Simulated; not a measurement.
# P3GeOs8, RPBE: a self-consistent calculation at fixed positions

Program: an electronic-structure code (development build), plane waves with its own PAW datasets. The cell is a crystal's, with a point defect. It was generated, and needn't be a real material.

## Input

Lengths are in Å, energies in eV and positions fractional. Keys for the starting density, mixing and convergence are left out.

```yaml
crystal:
  lattice:
    - [9.833989, -0.150053, -0.038199]
    - [-0.082798, 5.871688, 0.204804]
    - [-0.011182, 0.108649, 2.959504]
  atoms:
    - { symbol: P, position: [0.087458, 0.419102, 0.219058] }
    - { symbol: P, position: [0.86631, 0.538054, 0.771474] }
    - { symbol: P, position: [0.605793, 0.178146, 0.722842] }
    - { symbol: Ge, position: [0.402306, 0.882108, 0.380813] }
    - { symbol: Os, position: [0.080338, 0.815102, 0.31974] }
    - { symbol: Os, position: [0.960663, 0.177978, 0.66988] }
    - { symbol: Os, position: [0.598903, 0.687232, 0.826747] }
    - { symbol: Os, position: [0.416831, 0.370197, 0.185418] }
    - { symbol: Os, position: [0.704151, 0.348125, 0.21062] }
    - { symbol: Os, position: [0.264846, 0.596483, 0.768102] }
    - { symbol: Os, position: [0.206446, 0.128413, 0.760332] }
    - { symbol: Os, position: [0.78776, 0.9076, 0.217614] }
kpoints:
  mp_grid: { grid: [2, 3, 6], shift: [0.0, 0.5, 0.0] }
magnetization:
  spin_polarized: false
scf:
  occupations: { method: fermi_dirac }
  lower_state_search: "off"
hamiltonian:
  pseudopotentials: { kind: paw }
  xc: rpbe
basis:
  ecutwfc: 420
```

## Result

- Free energy: -97749.9348 eV per cell, -8145.8279 eV per atom (its zero depends on the PAW datasets)
- Energy extrapolated to zero smearing: -97749.7683 eV per cell
- Valence electrons: 157
- k-points at the start of the run: 20
- Spin: not polarised

Electrons near each atom are the smooth valence density's integral over a sphere (radii in Å: P 1.39, Ge 1.40, Os 1.40). The spheres may overlap, only waves up to 11 Å⁻¹ are summed, and the values aren't ionic charges.

| Atom | Electrons |
|---|---|
| P 1 | 5.53 |
| P 2 | 5.02 |
| P 3 | 6.20 |
| Ge 4 | 13.20 |
| Os 5 | 15.02 |
| Os 6 | 15.31 |
| Os 7 | 14.99 |
| Os 8 | 15.07 |
| Os 9 | 16.02 |
| Os 10 | 15.39 |
| Os 11 | 15.08 |
| Os 12 | 14.86 |

Long-wave Fourier components of the smooth valence density, as its integral over the cell times exp(-iG·r), in electrons:

| h k l | d, Å | Re | Im |
|---|---|---|---|
| 1 0 0 | 9.831 | -3.21 | -6.67 |
| 0 1 0 | 5.858 | 2.41 | 1.21 |
| 1 -1 0 | 5.098 | 13.0 | 6.71 |
| 1 1 0 | 4.970 | 20.0 | -5.35 |
| 2 0 0 | 4.915 | -10.9 | -2.99 |
| 2 -1 0 | 3.820 | -2.87 | 4.04 |
| 2 1 0 | 3.713 | 9.05 | 4.01 |
| 3 0 0 | 3.277 | 9.09 | -9.99 |
| 0 0 1 | 2.954 | -1.55 | -5.01 |
| 0 2 0 | 2.929 | -13.0 | 10.2 |
| 3 -1 0 | 2.896 | -13.7 | -3.89 |
| 1 0 -1 | 2.834 | -19.7 | 0.58 |
| 1 -2 0 | 2.830 | 9.82 | 7.17 |
| 3 1 0 | 2.825 | -5.22 | -13.3 |

This state isn't known to be the ground state.
